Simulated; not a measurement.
# SnH4, PBE: a self-consistent calculation at fixed positions

Program: an electronic-structure code (development build), plane waves with its own PAW datasets. The system is an isolated atom, molecule or cluster in a periodic box.

## Input

Lengths are in Å, energies in eV and positions fractional. Keys for the starting density, mixing and convergence are left out.

```yaml
crystal:
  lattice:
    - [10.4992, 0.0, 0.0]
    - [0.0, 11.154508, 0.0]
    - [0.0, 0.0, 11.135947]
  atoms:
    - { symbol: Sn, position: [0.503935231, 0.501550564, 0.486552751] }
    - { symbol: H, position: [0.595653472, 0.374715881, 0.466704973] }
    - { symbol: H, position: [0.601896222, 0.625284119, 0.481814195] }
    - { symbol: H, position: [0.430027575, 0.490735664, 0.624659556] }
    - { symbol: H, position: [0.398103778, 0.511405403, 0.375340444] }
kpoints:
  mp_grid: { grid: [1, 1, 1], shift: [0.0, 0.0, 0.0] }
magnetization:
  spin_polarized: false
scf:
  occupations: { method: cold, width: 0.1741 }
  lower_state_search: "off"
hamiltonian:
  pseudopotentials: { kind: paw }
  xc: pbe
basis:
  ecutwfc: 420
```

## Result

- Free energy: -6086.3549 eV per cell, -1217.2710 eV per atom (its zero depends on the PAW datasets)
- Energy extrapolated to zero smearing: -6086.3549 eV per cell
- Valence electrons: 18
- k-points at the start of the run: 1
- Spin: not polarised

Electrons near each atom are the smooth valence density's integral over a sphere (radii in Å: Sn 1.40, H 0.66). The spheres may overlap, only waves up to 11 Å⁻¹ are summed, and the values aren't ionic charges.

| Atom | Electrons |
|---|---|
| Sn 1 | 12.61 |
| H 2 | 0.65 |
| H 3 | 0.65 |
| H 4 | 0.65 |
| H 5 | 0.68 |

Long-wave Fourier components of the smooth valence density, as its integral over the cell times exp(-iG·r), in electrons:

| h k l | d, Å | Re | Im |
|---|---|---|---|
| 0 1 0 | 11.155 | -16.6 | 0.14 |
| 0 0 1 | 11.136 | -16.5 | -1.43 |
| 1 0 0 | 10.499 | -16.4 | 0.48 |
| 0 1 1 | 7.881 | 15.3 | 1.14 |
| 0 1 -1 | 7.881 | 15.2 | -1.42 |
| 1 1 0 | 7.645 | 15.3 | -0.21 |
| 1 -1 0 | 7.645 | 15.3 | 0.00 |
| 1 0 1 | 7.639 | 15.3 | 0.49 |
| 1 0 -1 | 7.639 | 15.1 | -1.98 |
| 1 1 1 | 6.303 | -14.2 | -0.70 |
| 1 1 -1 | 6.303 | -14.0 | 1.68 |
| 1 -1 1 | 6.303 | -14.2 | -0.76 |
| 1 -1 -1 | 6.303 | -14.1 | 1.30 |
| 0 2 0 | 5.577 | 13.3 | -0.25 |

This state isn't known to be the ground state.
